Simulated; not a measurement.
# K2Sb4, PBE: a self-consistent calculation at fixed positions

Program: an electronic-structure code (development build), plane waves with its own PAW datasets. The cell is a known structure type with other elements put in, then strained and with its atoms displaced. It was generated, and needn't be a real material.

## Input

Lengths are in Å, energies in eV and positions fractional. Keys for the starting density, mixing and convergence are left out.

```yaml
crystal:
  lattice:
    - [5.24923, -0.022066, -0.001557]
    - [-0.018571, 4.414847, -0.009544]
    - [-1.918371, -0.012188, 9.386568]
  atoms:
    - { symbol: K, position: [0.433755, 0.243207, 0.293004] }
    - { symbol: K, position: [0.606904, 0.754596, 0.697367] }
    - { symbol: Sb, position: [0.813133, 0.243169, 0.035288] }
    - { symbol: Sb, position: [0.154005, 0.722733, 0.961229] }
    - { symbol: Sb, position: [0.042391, 0.244662, 0.60371] }
    - { symbol: Sb, position: [0.967467, 0.80299, 0.399537] }
kpoints:
  mp_grid: { grid: [4, 4, 2], shift: [0.0, 0.5, 0.0] }
magnetization:
  spin_polarized: false
scf:
  occupations: { method: fermi_dirac }
  lower_state_search: "off"
hamiltonian:
  pseudopotentials: { kind: paw }
  xc: pbe
basis:
  ecutwfc: 420
```

## Result

- Free energy: -29014.5383 eV per cell, -4835.7564 eV per atom (its zero depends on the PAW datasets)
- Energy extrapolated to zero smearing: -29014.4804 eV per cell
- Valence electrons: 78
- k-points at the start of the run: 16
- Spin: not polarised

Electrons near each atom are the smooth valence density's integral over a sphere (radii in Å: K 1.40, Sb 1.40). The spheres may overlap, only waves up to 11 Å⁻¹ are summed, and the values aren't ionic charges.

| Atom | Electrons |
|---|---|
| K 1 | 7.85 |
| K 2 | 7.86 |
| Sb 3 | 12.95 |
| Sb 4 | 12.95 |
| Sb 5 | 13.06 |
| Sb 6 | 13.06 |

Long-wave Fourier components of the smooth valence density, as its integral over the cell times exp(-iG·r), in electrons:

| h k l | d, Å | Re | Im |
|---|---|---|---|
| 0 0 1 | 9.386 | -0.07 | 0.38 |
| 1 0 0 | 5.143 | 23.4 | 2.02 |
| 1 0 -1 | 4.947 | -5.51 | -0.58 |
| 0 0 2 | 4.693 | 16.5 | -0.36 |
| 0 1 0 | 4.415 | 3.14 | -0.77 |
| 1 0 1 | 4.171 | -2.49 | 2.56 |
| 0 1 -1 | 4.002 | -0.47 | 2.30 |
| 0 1 1 | 3.988 | -8.73 | -2.73 |
| 1 0 -2 | 3.875 | 16.3 | -1.00 |
| 1 -1 0 | 3.365 | -4.39 | 0.27 |
| 1 1 0 | 3.335 | 8.92 | 4.31 |
| 1 -1 -1 | 3.305 | -7.08 | -0.43 |
| 1 1 -1 | 3.283 | 0.36 | 6.41 |
| 0 1 -2 | 3.223 | 19.5 | -1.46 |

This state isn't known to be the ground state.
